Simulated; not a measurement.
# Se6Tl6B2, PBE: a self-consistent calculation at fixed positions

Program: an electronic-structure code (development build), plane waves with its own PAW datasets. The cell matches entry 1511327 of the Crystallography Open Database, at 0.990 times its volume per atom.

## Input

Lengths are in Å, energies in eV and positions fractional. Keys for the starting density, mixing and convergence are left out.

```yaml
crystal:
  lattice:
    - [5.529244, 0.0, 0.0]
    - [0.0, 10.066673, 0.0]
    - [-0.902143, 0.0, 6.770229]
  atoms:
    - { symbol: Se, position: [0.6911, 0.25, 0.4512] }
    - { symbol: Se, position: [0.3089, 0.75, 0.5488] }
    - { symbol: Se, position: [0.2496, 0.0821, 0.1689] }
    - { symbol: Se, position: [0.7504, 0.5821, 0.8311] }
    - { symbol: Se, position: [0.7504, 0.9179, 0.8311] }
    - { symbol: Se, position: [0.2496, 0.4179, 0.1689] }
    - { symbol: Tl, position: [0.7322, 0.5582, 0.3327] }
    - { symbol: Tl, position: [0.2678, 0.0582, 0.6673] }
    - { symbol: Tl, position: [0.2678, 0.4418, 0.6673] }
    - { symbol: Tl, position: [0.7322, 0.9418, 0.3327] }
    - { symbol: Tl, position: [0.8088, 0.25, 0.981] }
    - { symbol: Tl, position: [0.1912, 0.75, 0.019] }
    - { symbol: B, position: [0.399, 0.25, 0.254] }
    - { symbol: B, position: [0.601, 0.75, 0.746] }
kpoints:
  mp_grid: { grid: [4, 2, 3], shift: [0.0, 0.0, 0.5] }
magnetization:
  spin_polarized: false
scf:
  occupations: { method: fermi_dirac }
  lower_state_search: "off"
hamiltonian:
  pseudopotentials: { kind: paw }
  xc: pbe
basis:
  ecutwfc: 420
```

## Result

- Free energy: -101795.3684 eV per cell, -7271.0977 eV per atom (its zero depends on the PAW datasets)
- Energy extrapolated to zero smearing: -101795.3668 eV per cell
- Valence electrons: 180
- k-points at the start of the run: 14
- Spin: not polarised

Electrons near each atom are the smooth valence density's integral over a sphere (radii in Å: Se 1.40, Tl 1.40, B 1.15). The spheres may overlap, only waves up to 11 Å⁻¹ are summed, and the values aren't ionic charges.

| Atom | Electrons |
|---|---|
| Se 1 | 15.11 |
| Se 2 | 15.11 |
| Se 3 | 15.16 |
| Se 4 | 15.16 |
| Se 5 | 15.16 |
| Se 6 | 15.16 |
| Tl 7 | 11.16 |
| Tl 8 | 11.16 |
| Tl 9 | 11.16 |
| Tl 10 | 11.16 |
| Tl 11 | 11.16 |
| Tl 12 | 11.16 |
| B 13 | 3.06 |
| B 14 | 3.06 |

Long-wave Fourier components of the smooth valence density, as the integral over the cell of the density times exp(-iG·r), in electrons:

| h k l | d, Å | Re | Im |
|---|---|---|---|
| 0 0 1 | 6.770 | 0.47 | 0.00 |
| 0 1 1 | 5.618 | -22.1 | 0.00 |
| 0 1 -1 | 5.618 | 22.1 | 0.00 |
| 1 0 0 | 5.481 | -10.9 | 0.00 |
| 0 2 0 | 5.033 | 6.22 | 0.00 |
| 1 1 0 | 4.814 | 0.32 | 0.00 |
| 1 -1 0 | 4.814 | -0.32 | 0.00 |
| 1 0 -1 | 4.565 | 29.1 | 0.00 |
| 1 1 -1 | 4.157 | -17.5 | 0.00 |
| 1 -1 -1 | 4.157 | 17.5 | 0.00 |
| 0 2 1 | 4.039 | 6.44 | 0.00 |
| 0 2 -1 | 4.039 | 6.44 | 0.00 |
| 1 0 1 | 4.009 | 6.19 | 0.00 |
| 1 1 1 | 3.724 | -7.43 | 0.00 |

This state isn't known to be the ground state.
